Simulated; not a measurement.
# Gd2Mg4, PBE: a self-consistent calculation at fixed positions

Program: an electronic-structure code (development build), plane waves with its own PAW datasets. The cell is strained, with displaced atoms. It was generated, and needn't be a real material.

## Input

Lengths are in Å, energies in eV and positions fractional. Keys for the starting density, mixing and convergence are left out.

```yaml
crystal:
  lattice:
    - [0.063122, 4.247957, 4.344926]
    - [4.343543, 0.053697, 4.354351]
    - [4.290583, 4.204423, 0.106656]
  atoms:
    - { symbol: Gd, position: [0.954138, 0.030658, 0.030583] }
    - { symbol: Gd, position: [0.232947, 0.258749, 0.253825] }
    - { symbol: Mg, position: [0.657934, 0.59019, 0.631866] }
    - { symbol: Mg, position: [0.125963, 0.56098, 0.660509] }
    - { symbol: Mg, position: [0.600341, 0.638106, 0.107572] }
    - { symbol: Mg, position: [0.65284, 0.118128, 0.59617] }
kpoints:
  mp_grid: { grid: [4, 4, 4], shift: [0.5, 0.0, 0.0] }
magnetization:
  spin_polarized: false
scf:
  occupations: { method: fermi_dirac }
  lower_state_search: "off"
hamiltonian:
  pseudopotentials: { kind: paw }
  xc: pbe
basis:
  ecutwfc: 420
```

## Result

- Free energy: -26345.9120 eV per cell, -4390.9853 eV per atom (its zero depends on the PAW datasets)
- Energy extrapolated to zero smearing: -26345.0274 eV per cell
- Valence electrons: 76
- k-points at the start of the run: 32
- Spin: not polarised

Electrons near each atom are the smooth valence density's integral over a sphere (radii in Å: Gd 1.40, Mg 1.40). The spheres may overlap, only waves up to 11 Å⁻¹ are summed, and the values aren't ionic charges.

| Atom | Electrons |
|---|---|
| Gd 1 | 15.84 |
| Gd 2 | 15.82 |
| Mg 3 | 9.00 |
| Mg 4 | 8.99 |
| Mg 5 | 8.98 |
| Mg 6 | 8.99 |

Long-wave Fourier components of the smooth valence density, as its integral over the cell times exp(-iG·r), in electrons:

| h k l | d, Å | Re | Im |
|---|---|---|---|
| 1 1 1 | 5.004 | 4.60 | -1.65 |
| 0 1 0 | 4.920 | -1.17 | -8.51 |
| 1 0 0 | 4.908 | 4.75 | 3.03 |
| 0 0 1 | 4.841 | 2.93 | -3.90 |
| 1 1 0 | 4.294 | -1.44 | -0.12 |
| 0 1 1 | 4.284 | -0.09 | -3.94 |
| 1 0 1 | 4.199 | -2.27 | -0.07 |
| 1 2 1 | 3.075 | 19.9 | -0.73 |
| 2 1 1 | 3.037 | 20.7 | 5.41 |
| 1 1 2 | 3.002 | 20.7 | -3.19 |
| 1 -1 0 | 2.996 | 19.5 | 9.63 |
| 1 0 -1 | 2.993 | 19.3 | 0.74 |
| 0 1 -1 | 2.968 | 19.4 | 7.94 |
| 2 2 1 | 2.620 | 19.7 | -17.2 |

This state isn't known to be the ground state.
